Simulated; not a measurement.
# F6La2Ni2, PBE +U: a self-consistent calculation at fixed positions

Program: an electronic-structure code (development build), plane waves with its own PAW datasets. The cell is a known structure type with other elements put in, at an estimated volume. It was generated, and needn't be a real material.

## Input

Lengths are in Å, energies in eV and positions fractional. Keys for the starting density, mixing and convergence are left out.

```yaml
crystal:
  lattice:
    - [2.67269641, -5.12109471, 0.0]
    - [0.0, 3.25798212, -4.77016645]
    - [3.56986901, 5.12109471, 0.0]
  atoms:
    - { symbol: F, position: [0.53, 0.785, 0.67] }
    - { symbol: F, position: [0.215, 0.075, 0.67] }
    - { symbol: F, position: [0.925, 0.47, 0.67] }
    - { symbol: F, position: [0.47, 0.215, 0.33] }
    - { symbol: F, position: [0.785, 0.925, 0.33] }
    - { symbol: F, position: [0.075, 0.53, 0.33] }
    - { symbol: La, position: [0.142, 0.858, 0.426] }
    - { symbol: La, position: [0.858, 0.142, 0.574] }
    - { symbol: Ni, position: [0.352, 0.648, 0.056] }
    - { symbol: Ni, position: [0.648, 0.352, 0.944] }
kpoints:
  mp_grid: { grid: [4, 4, 4], shift: [0.0, 0.0, 0.0] }
magnetization:
  spin_polarized: true
scf:
  occupations: { method: fermi_dirac }
hamiltonian:
  pseudopotentials: { kind: paw }
  xc: pbe
  hubbard:
    projectors: all-electron-ortho-atomic
    sites:
      - { species: Ni, l: d, u_eff: 4.88 }
      - { species: F, l: p, u_eff: 0.0 }
    v: [{ species: [Ni, F], l: [d, p], v: 1.45, r_cut: 3.015 }]
total_charge: 1
basis:
  ecutwfc: 420
```

## Result

- Free energy: -29039.1824 eV per cell, -2903.9182 eV per atom (its zero depends on the PAW datasets)
- Energy extrapolated to zero smearing: -29039.1510 eV per cell
- Valence electrons: 99
- k-points at the start of the run: 36 (the crystal's symmetry wasn't imposed)
- Spin: collinear
- Total spin moment of the cell: about 2.2 μB

Electrons near each atom are the smooth valence density's integral over a sphere (radii in Å: F 0.96, La 1.40, Ni 1.38). The spheres may overlap, only waves up to 11 Å⁻¹ are summed, and the values aren't ionic charges. The spin moments are the program's own, from other spheres that don't overlap.

| Atom | Electrons | Spin moment, μB |
|---|---|---|
| F 1 | 6.82 | 0.01 |
| F 2 | 6.82 | 0.01 |
| F 3 | 6.82 | 0.01 |
| F 4 | 6.82 | 0.01 |
| F 5 | 6.82 | 0.01 |
| F 6 | 6.82 | 0.01 |
| La 7 | 8.91 | 0.00 |
| La 8 | 8.91 | 0.00 |
| Ni 9 | 16.80 | 1.00 |
| Ni 10 | 16.80 | 1.00 |

Long-wave Fourier components of the smooth valence density, as its integral over the cell times exp(-iG·r), in electrons:

| h k l | d, Å | Re | Im |
|---|---|---|---|
| 0 0 1 | 5.277 | -2.05 | 0.00 |
| 0 1 0 | 4.770 | -8.52 | 0.00 |
| 1 0 0 | 4.770 | -8.53 | 0.00 |
| 1 -1 -1 | 4.770 | -8.57 | 0.00 |
| 0 1 1 | 4.229 | -15.9 | 0.00 |
| 1 0 -1 | 4.229 | -16.0 | 0.00 |
| 1 -1 0 | 4.229 | -15.9 | 0.00 |
| 0 1 -1 | 3.104 | -28.6 | 0.00 |
| 1 0 1 | 3.104 | -28.5 | 0.00 |
| 1 -1 -2 | 3.104 | -28.7 | 0.00 |
| 1 1 0 | 2.888 | 19.0 | 0.00 |
| 1 -2 -1 | 2.888 | 19.0 | 0.00 |
| 2 -1 -1 | 2.888 | 19.2 | 0.00 |
| 1 -1 1 | 2.675 | 1.96 | 0.00 |

This state isn't known to be the ground state.
